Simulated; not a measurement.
# F6YRe, PBE with spin-orbit coupling: a self-consistent calculation at fixed positions

Program: an electronic-structure code (development build), plane waves with its own PAW datasets. The cell is a known structure type with other elements put in, at an estimated volume. It was generated, and needn't be a real material.

## Input

Lengths are in Å, energies in eV and positions fractional. Keys for the starting density, mixing and convergence are left out.

```yaml
crystal:
  lattice:
    - [0.0, 4.245171, 4.245171]
    - [4.245171, 0.0, 4.245171]
    - [4.245171, 4.245171, 0.0]
  atoms:
    - { symbol: F, position: [0.24575, 0.75425, 0.24575] }
    - { symbol: F, position: [0.24575, 0.75425, 0.75425] }
    - { symbol: F, position: [0.75425, 0.24575, 0.75425] }
    - { symbol: F, position: [0.75425, 0.24575, 0.24575] }
    - { symbol: F, position: [0.24575, 0.24575, 0.75425] }
    - { symbol: F, position: [0.75425, 0.75425, 0.24575] }
    - { symbol: "Y", position: [0.0, 0.0, 0.0] }
    - { symbol: Re, position: [0.5, 0.5, 0.5], spin: 2, spin_axis: [0.89794, 0.41281, 0.15262] }
kpoints:
  mp_grid: { grid: [4, 4, 4], shift: [0.0, 0.0, 0.0] }
magnetization:
  noncollinear: true
  spin_orbit: true
scf:
  occupations: { method: fermi_dirac }
hamiltonian:
  pseudopotentials: { kind: paw_fr }
  xc: pbe
basis:
  ecutwfc: 420
```

## Result

- Free energy: -19599.4149 eV per cell, -2449.9269 eV per atom (its zero depends on the PAW datasets)
- Energy extrapolated to zero smearing: -19599.3780 eV per cell
- Valence electrons: 68
- k-points at the start of the run: 36
- Spin: spinor wavefunctions
- Total spin moment of the cell: about (1.1, 1.1, 1.1) μB

Electrons near each atom are the smooth valence density's integral over a sphere (radii in Å: F 0.96, Y 1.40, Re 1.40). The spheres may overlap, only waves up to 11 Å⁻¹ are summed, and the values aren't ionic charges. The spin moments are the program's own, under a smooth weight round each atom that overlaps its neighbours', so an atom can show some of a neighbour's spin and they needn't add up to the total.

| Atom | Electrons | Spin moment (x, y, z), μB |
|---|---|---|
| F 1 | 6.73 | 0.05, 0.05, 0.05 |
| F 2 | 6.73 | 0.05, 0.05, 0.05 |
| F 3 | 6.73 | 0.05, 0.05, 0.05 |
| F 4 | 6.73 | 0.05, 0.05, 0.05 |
| F 5 | 6.73 | 0.05, 0.05, 0.05 |
| F 6 | 6.73 | 0.05, 0.05, 0.05 |
| Y 7 | 9.33 | 0.00, 0.00, 0.00 |
| Re 8 | 13.15 | 0.75, 0.74, 0.71 |

Long-wave Fourier components of the smooth valence density, as its integral over the cell times exp(-iG·r), in electrons:

| h k l | d, Å | Re | Im |
|---|---|---|---|
| 0 0 1 | 4.902 | -2.60 | 0.00 |
| 0 1 0 | 4.902 | -2.60 | 0.00 |
| 1 0 0 | 4.902 | -2.60 | 0.00 |
| 1 1 1 | 4.902 | -2.62 | 0.00 |
| 0 1 1 | 4.245 | 30.1 | 0.00 |
| 1 0 1 | 4.245 | 30.1 | 0.00 |
| 1 1 0 | 4.245 | 30.1 | 0.00 |
| 0 1 -1 | 3.002 | 2.39 | 0.00 |
| 1 0 -1 | 3.002 | 2.39 | 0.00 |
| 1 1 2 | 3.002 | 2.44 | 0.00 |
| 1 2 1 | 3.002 | 2.44 | 0.00 |
| 1 -1 0 | 3.002 | 2.39 | 0.00 |
| 2 1 1 | 3.002 | 2.44 | 0.00 |
| 0 1 2 | 2.560 | -2.70 | 0.00 |

This state isn't known to be the ground state.
